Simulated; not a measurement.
# Li2BiCl6, a composed functional: a self-consistent calculation at fixed positions

Program: an electronic-structure code (development build), plane waves with its own PAW datasets. The cell is a known structure type with other elements put in, at an estimated volume. It was generated, and needn't be a real material.

## Input

Lengths are in Å, energies in eV and positions fractional. Keys for the starting density, mixing and convergence are left out.

```yaml
crystal:
  lattice:
    - [0.0, 4.845663, 4.845663]
    - [4.845663, 0.0, 4.845663]
    - [4.845663, 4.845663, 0.0]
  atoms:
    - { symbol: Li, position: [0.25, 0.25, 0.25] }
    - { symbol: Li, position: [0.75, 0.75, 0.75] }
    - { symbol: Bi, position: [0.0, 0.0, 0.0] }
    - { symbol: Cl, position: [0.76, 0.24, 0.24] }
    - { symbol: Cl, position: [0.24, 0.76, 0.24] }
    - { symbol: Cl, position: [0.24, 0.76, 0.76] }
    - { symbol: Cl, position: [0.76, 0.24, 0.76] }
    - { symbol: Cl, position: [0.24, 0.24, 0.76] }
    - { symbol: Cl, position: [0.76, 0.76, 0.24] }
kpoints:
  mp_grid: { grid: [2, 2, 2], shift: [0, 0, 0] }
magnetization:
  spin_polarized: false
scf:
  occupations: { method: fermi_dirac }
hamiltonian:
  pseudopotentials: { kind: paw }
  xc: { exchange: pbe, correlation: pbe, exx: { coeff: 0.068 } }
basis:
  ecutwfc: 420
```

## Result

The hybrid ran on the mesh above. Its free energy and density were then corrected to a 3×3×3 mesh, by adding the change that a PBE run showed between the two meshes.

- Free energy: -19290.0233 eV per cell, -2143.3359 eV per atom (its zero depends on the PAW datasets)
- Valence electrons: 63
- k-points at the start of the run: 3
- Spin: not polarised

Electrons near each atom are the smooth valence density's integral over a sphere (radii in Å: Li 1.40, Bi 1.40, Cl 1.28). The spheres may overlap, only waves up to 11 Å⁻¹ are summed, and the values aren't ionic charges.

| Atom | Electrons |
|---|---|
| Li 1 | 2.06 |
| Li 2 | 2.06 |
| Bi 3 | 13.41 |
| Cl 4 | 6.33 |
| Cl 5 | 6.33 |
| Cl 6 | 6.33 |
| Cl 7 | 6.33 |
| Cl 8 | 6.33 |
| Cl 9 | 6.33 |

Long-wave Fourier components of the smooth valence density, as its integral over the cell times exp(-iG·r), in electrons:

| h k l | d, Å | Re | Im |
|---|---|---|---|
| 0 0 1 | 5.595 | 14.1 | 0.00 |
| 0 1 0 | 5.595 | 14.1 | 0.00 |
| 1 0 0 | 5.595 | 14.1 | 0.00 |
| 1 1 1 | 5.595 | 14.1 | 0.00 |
| 0 1 1 | 4.846 | 18.0 | 0.00 |
| 1 0 1 | 4.846 | 18.0 | 0.00 |
| 1 1 0 | 4.846 | 18.0 | 0.00 |
| 0 1 -1 | 3.426 | 4.20 | 0.00 |
| 1 0 -1 | 3.426 | 4.20 | 0.00 |
| 1 1 2 | 3.426 | 4.20 | 0.00 |
| 1 2 1 | 3.426 | 4.20 | 0.00 |
| 1 -1 0 | 3.426 | 4.20 | 0.00 |
| 2 1 1 | 3.426 | 4.20 | 0.00 |
| 0 1 2 | 2.922 | 7.18 | 0.00 |

This state isn't known to be the ground state.
